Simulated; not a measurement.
# Ir4Lu4Si4, r2SCAN: a self-consistent calculation at fixed positions

Program: an electronic-structure code (development build), plane waves with its own PAW datasets. The cell is disordered. It was generated, and needn't be a real material.

## Input

Lengths are in Å, energies in eV and positions fractional. Keys for the starting density, mixing and convergence are left out.

```yaml
crystal:
  lattice:
    - [6.273314, 0.752346, -1.101487]
    - [0.617656, 6.408665, -2.022325]
    - [0.120127, 0.265473, 5.260566]
  atoms:
    - { symbol: Ir, position: [0.20939, 0.159794, 0.62675] }
    - { symbol: Ir, position: [0.240252, 0.604824, 0.858633] }
    - { symbol: Ir, position: [0.976343, 0.482194, 0.487046] }
    - { symbol: Ir, position: [0.568534, 0.414554, 0.608794] }
    - { symbol: Lu, position: [0.582582, 0.81133, 0.983247] }
    - { symbol: Lu, position: [0.799265, 0.909156, 0.562736] }
    - { symbol: Lu, position: [0.308002, 0.253871, 0.171328] }
    - { symbol: Lu, position: [0.263426, 0.73211, 0.402232] }
    - { symbol: Si, position: [0.653732, 0.224613, 0.941037] }
    - { symbol: Si, position: [0.639343, 0.514403, 0.239617] }
    - { symbol: Si, position: [0.919739, 0.48921, 0.933511] }
    - { symbol: Si, position: [0.831319, 0.18653, 0.314397] }
kpoints:
  mp_grid: { grid: [3, 3, 4], shift: [0.5, 0.5, 0.5] }
magnetization:
  spin_polarized: false
scf:
  occupations: { method: fermi_dirac, width: 0.1166 }
  lower_state_search: "off"
hamiltonian:
  pseudopotentials: { kind: paw }
  xc: r2scan
basis:
  ecutwfc: 500
```

## Result

- Free energy: -109326.1730 eV per cell, -9110.5144 eV per atom (its zero depends on the PAW datasets)
- Energy extrapolated to zero smearing: -109326.0213 eV per cell
- Valence electrons: 184
- k-points at the start of the run: 18
- Spin: not polarised

Electrons near each atom are the smooth valence density's integral over a sphere (radii in Å: Ir 1.40, Lu 1.40, Si 1.40). The spheres may overlap, only waves up to 11 Å⁻¹ are summed, and the values aren't ionic charges.

| Atom | Electrons |
|---|---|
| Ir 1 | 16.02 |
| Ir 2 | 16.24 |
| Ir 3 | 16.60 |
| Ir 4 | 16.46 |
| Lu 5 | 23.17 |
| Lu 6 | 23.09 |
| Lu 7 | 23.17 |
| Lu 8 | 23.18 |
| Si 9 | 4.18 |
| Si 10 | 4.38 |
| Si 11 | 3.66 |
| Si 12 | 4.08 |

Long-wave Fourier components of the smooth valence density, as its integral over the cell times exp(-iG·r), in electrons:

| h k l | d, Å | Re | Im |
|---|---|---|---|
| 0 1 0 | 6.366 | -11.6 | 14.4 |
| 1 0 0 | 6.183 | -16.3 | -23.0 |
| 0 0 1 | 5.083 | -27.7 | 4.81 |
| 1 1 0 | 5.042 | -18.1 | 13.3 |
| 0 1 -1 | 4.489 | 9.07 | -0.33 |
| 1 1 -1 | 4.123 | -20.2 | -17.6 |
| 1 0 -1 | 4.103 | -11.5 | -6.84 |
| 1 -1 0 | 4.006 | 12.0 | 22.7 |
| 1 0 1 | 3.771 | -47.4 | -0.64 |
| 0 1 1 | 3.601 | -5.62 | 1.16 |
| 1 -1 1 | 3.284 | -2.80 | 21.0 |
| 1 1 1 | 3.207 | -24.3 | -5.00 |
| 0 2 0 | 3.183 | -26.5 | 15.6 |
| 1 2 0 | 3.133 | -20.3 | 24.7 |

This state isn't known to be the ground state.
